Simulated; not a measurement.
# Ga4Ge4Li4, PBE: a self-consistent calculation at fixed positions

Program: an electronic-structure code (development build), plane waves with its own PAW datasets. The cell is a slab in vacuum. It was generated, and needn't be a real material.

## Input

Lengths are in Å, energies in eV and positions fractional. Keys for the starting density, mixing and convergence are left out.

```yaml
crystal:
  lattice:
    - [4.198846, 0.0, 0.0]
    - [-0.105977, -6.815047, 0.0]
    - [0.0, 0.0, 20.088903]
  atoms:
    - { symbol: Ga, position: [0.915164, 0.048134, 0.151279] }
    - { symbol: Ga, position: [0.430936, 0.031333, 0.33413] }
    - { symbol: Ga, position: [0.421113, 0.562012, 0.090311] }
    - { symbol: Ga, position: [0.952665, 0.546221, 0.267646] }
    - { symbol: Ge, position: [0.930781, 0.447764, 0.152591] }
    - { symbol: Ge, position: [0.436108, 0.424978, 0.33252] }
    - { symbol: Ge, position: [0.41253, 0.943103, 0.083429] }
    - { symbol: Ge, position: [0.940061, 0.931324, 0.265611] }
    - { symbol: Li, position: [0.924984, 0.242531, 0.028147] }
    - { symbol: Li, position: [0.429328, 0.250705, 0.215199] }
    - { symbol: Li, position: [0.909241, 0.742019, 0.029772] }
    - { symbol: Li, position: [0.409836, 0.738798, 0.208947] }
kpoints:
  mp_grid: { grid: [4, 3, 1], shift: [0.5, 0.0, 0.0] }
magnetization:
  spin_polarized: false
scf:
  occupations: { method: fermi_dirac }
  lower_state_search: "off"
hamiltonian:
  pseudopotentials: { kind: paw }
  xc: pbe
basis:
  ecutwfc: 420
```

## Result

- Free energy: -33130.7611 eV per cell, -2760.8968 eV per atom (its zero depends on the PAW datasets)
- Energy extrapolated to zero smearing: -33130.6666 eV per cell
- Valence electrons: 120
- k-points at the start of the run: 6
- Spin: not polarised

Electrons near each atom are the smooth valence density's integral over a sphere (radii in Å: Ga 1.40, Ge 1.40, Li 1.40). The spheres may overlap, only waves up to 11 Å⁻¹ are summed, and the values aren't ionic charges.

| Atom | Electrons |
|---|---|
| Ga 1 | 12.11 |
| Ga 2 | 11.84 |
| Ga 3 | 12.07 |
| Ga 4 | 12.15 |
| Ge 5 | 13.03 |
| Ge 6 | 12.75 |
| Ge 7 | 12.93 |
| Ge 8 | 13.02 |
| Li 9 | 2.37 |
| Li 10 | 2.69 |
| Li 11 | 2.55 |
| Li 12 | 2.77 |

Long-wave Fourier components of the smooth valence density, as its integral over the cell times exp(-iG·r), in electrons:

| h k l | d, Å | Re | Im |
|---|---|---|---|
| 0 0 1 | 20.089 | 29.3 | -92.2 |
| 0 0 2 | 10.044 | -34.7 | -24.3 |
| 0 1 0 | 6.815 | 0.48 | 2.00 |
| 0 0 3 | 6.696 | 7.88 | -6.83 |
| 0 1 1 | 6.454 | 0.73 | 6.93 |
| 0 1 -1 | 6.454 | 0.60 | 6.10 |
| 0 1 2 | 5.639 | 7.67 | 2.61 |
| 0 1 -2 | 5.639 | -4.31 | 1.88 |
| 0 0 4 | 5.022 | -15.5 | -33.4 |
| 0 1 3 | 4.776 | 1.02 | -0.12 |
| 0 1 -3 | 4.776 | 3.22 | 2.15 |
| 1 0 0 | 4.198 | 0.79 | -2.48 |
| 1 0 1 | 4.110 | 5.80 | -4.58 |
| 1 0 -1 | 4.110 | 4.74 | 7.81 |

This state isn't known to be the ground state.
